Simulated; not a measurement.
# Ba2YbTaO6, PBE: a self-consistent calculation at fixed positions

Program: an electronic-structure code (development build), plane waves with its own PAW datasets. The cell is strained, with displaced atoms. It was generated, and needn't be a real material.

## Input

Lengths are in Å, energies in eV and positions fractional. Keys for the starting density, mixing and convergence are left out.

```yaml
crystal:
  lattice:
    - [0.021701, 4.26241, 4.269081]
    - [4.266435, 0.027212, 4.26357]
    - [4.285262, 4.275725, 0.008385]
  atoms:
    - { symbol: Ba, position: [0.246208, 0.250081, 0.244647] }
    - { symbol: Ba, position: [0.753903, 0.740897, 0.748519] }
    - { symbol: Yb, position: [0.488796, 0.495123, 0.517995] }
    - { symbol: Ta, position: [0.00158, 0.010412, 0.989188] }
    - { symbol: O, position: [0.761397, 0.242074, 0.236638] }
    - { symbol: O, position: [0.248555, 0.76682, 0.223113] }
    - { symbol: O, position: [0.245427, 0.754691, 0.776821] }
    - { symbol: O, position: [0.76756, 0.232366, 0.757611] }
    - { symbol: O, position: [0.24264, 0.230091, 0.764825] }
    - { symbol: O, position: [0.776673, 0.757519, 0.232669] }
kpoints:
  mp_grid: { grid: [4, 4, 4], shift: [0.5, 0.5, 0.0] }
magnetization:
  spin_polarized: false
scf:
  occupations: { method: fermi_dirac }
  lower_state_search: "off"
hamiltonian:
  pseudopotentials: { kind: paw }
  xc: pbe
basis:
  ecutwfc: 420
```

## Result

- Free energy: -39046.1075 eV per cell, -3904.6108 eV per atom (its zero depends on the PAW datasets)
- Energy extrapolated to zero smearing: -39045.9531 eV per cell
- Valence electrons: 93
- k-points at the start of the run: 32
- Spin: not polarised

Electrons near each atom are the smooth valence density's integral over a sphere (radii in Å: Ba 1.40, Yb 1.40, Ta 1.40, O 0.95). The spheres may overlap, only waves up to 11 Å⁻¹ are summed, and the values aren't ionic charges.

| Atom | Electrons |
|---|---|
| Ba 1 | 7.35 |
| Ba 2 | 7.35 |
| Yb 3 | 22.22 |
| Ta 4 | 11.78 |
| O 5 | 5.68 |
| O 6 | 5.68 |
| O 7 | 5.72 |
| O 8 | 5.72 |
| O 9 | 5.74 |
| O 10 | 5.67 |

Long-wave Fourier components of the smooth valence density, as the integral over the cell of the density times exp(-iG·r), in electrons:

| h k l | d, Å | Re | Im |
|---|---|---|---|
| 1 1 1 | 4.942 | -7.81 | 0.09 |
| 0 0 1 | 4.929 | -6.70 | 2.87 |
| 1 0 0 | 4.909 | -7.93 | -1.61 |
| 0 1 0 | 4.900 | -8.47 | -1.15 |
| 0 1 1 | 4.265 | 27.6 | -0.61 |
| 1 1 0 | 4.262 | 27.6 | 0.56 |
| 1 0 1 | 4.255 | 27.6 | -1.91 |
| 1 1 2 | 3.027 | 21.0 | -1.03 |
| 2 1 1 | 3.016 | 20.8 | 1.52 |
| 1 2 1 | 3.016 | 20.8 | 0.68 |
| 1 0 -1 | 3.014 | 20.6 | 1.76 |
| 0 1 -1 | 3.006 | 20.7 | 2.26 |
| 1 -1 0 | 2.998 | 20.6 | 0.68 |
| 1 2 2 | 2.579 | -10.6 | 1.60 |

This state isn't known to be the ground state.
